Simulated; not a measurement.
# Mo2Pt2, r2SCAN: a self-consistent calculation at fixed positions

Program: an electronic-structure code (development build), plane waves with its own PAW datasets. The cell is disordered. It was generated, and needn't be a real material.

## Input

Lengths are in Å, energies in eV and positions fractional. Keys for the starting density, mixing and convergence are left out.

```yaml
crystal:
  lattice:
    - [4.958481, 0.052053, 0.900308]
    - [0.067435, 2.954852, 0.173749]
    - [-0.48001, 0.453551, 4.991763]
  atoms:
    - { symbol: Mo, position: [0.309711, 0.717273, 0.449455] }
    - { symbol: Mo, position: [0.813972, 0.933154, 0.292642] }
    - { symbol: Pt, position: [0.125878, 0.124401, 0.857874] }
    - { symbol: Pt, position: [0.524234, 0.531189, 0.976625] }
kpoints:
  mp_grid: { grid: [4, 6, 4], shift: [0.0, 0.5, 0.0] }
magnetization:
  spin_polarized: false
scf:
  occupations: { method: gaussian, width: 0.1573 }
  lower_state_search: "off"
hamiltonian:
  pseudopotentials: { kind: paw }
  xc: r2scan
basis:
  ecutwfc: 500
```

## Result

- Free energy: -35006.3656 eV per cell, -8751.5914 eV per atom (its zero depends on the PAW datasets)
- Energy extrapolated to zero smearing: -35006.3380 eV per cell
- Valence electrons: 64
- k-points at the start of the run: 48
- Spin: not polarised

Electrons near each atom are the smooth valence density's integral over a sphere (radii in Å: Mo 1.40, Pt 1.40). The spheres may overlap, only waves up to 11 Å⁻¹ are summed, and the values aren't ionic charges.

| Atom | Electrons |
|---|---|
| Mo 1 | 12.62 |
| Mo 2 | 12.58 |
| Pt 3 | 17.14 |
| Pt 4 | 17.12 |

Long-wave Fourier components of the smooth valence density, as its integral over the cell times exp(-iG·r), in electrons:

| h k l | d, Å | Re | Im |
|---|---|---|---|
| 1 0 0 | 5.019 | -3.99 | -8.41 |
| 0 0 1 | 4.966 | 10.6 | -0.37 |
| 1 0 1 | 3.678 | 7.69 | 4.93 |
| 1 0 -1 | 3.399 | -16.0 | -0.61 |
| 0 1 0 | 2.928 | 2.40 | 4.90 |
| 0 1 1 | 2.696 | 4.40 | -10.9 |
| 1 1 0 | 2.564 | 14.7 | -7.06 |
| 2 0 0 | 2.510 | -0.32 | -3.09 |
| 1 -1 0 | 2.495 | 17.1 | 7.82 |
| 0 0 2 | 2.483 | 6.15 | 17.9 |
| 1 1 1 | 2.450 | 15.1 | -9.52 |
| 0 1 -1 | 2.378 | -13.0 | -6.77 |
| 2 0 1 | 2.315 | 23.8 | -6.02 |
| 1 -1 -1 | 2.307 | 11.7 | -8.40 |

This state isn't known to be the ground state.
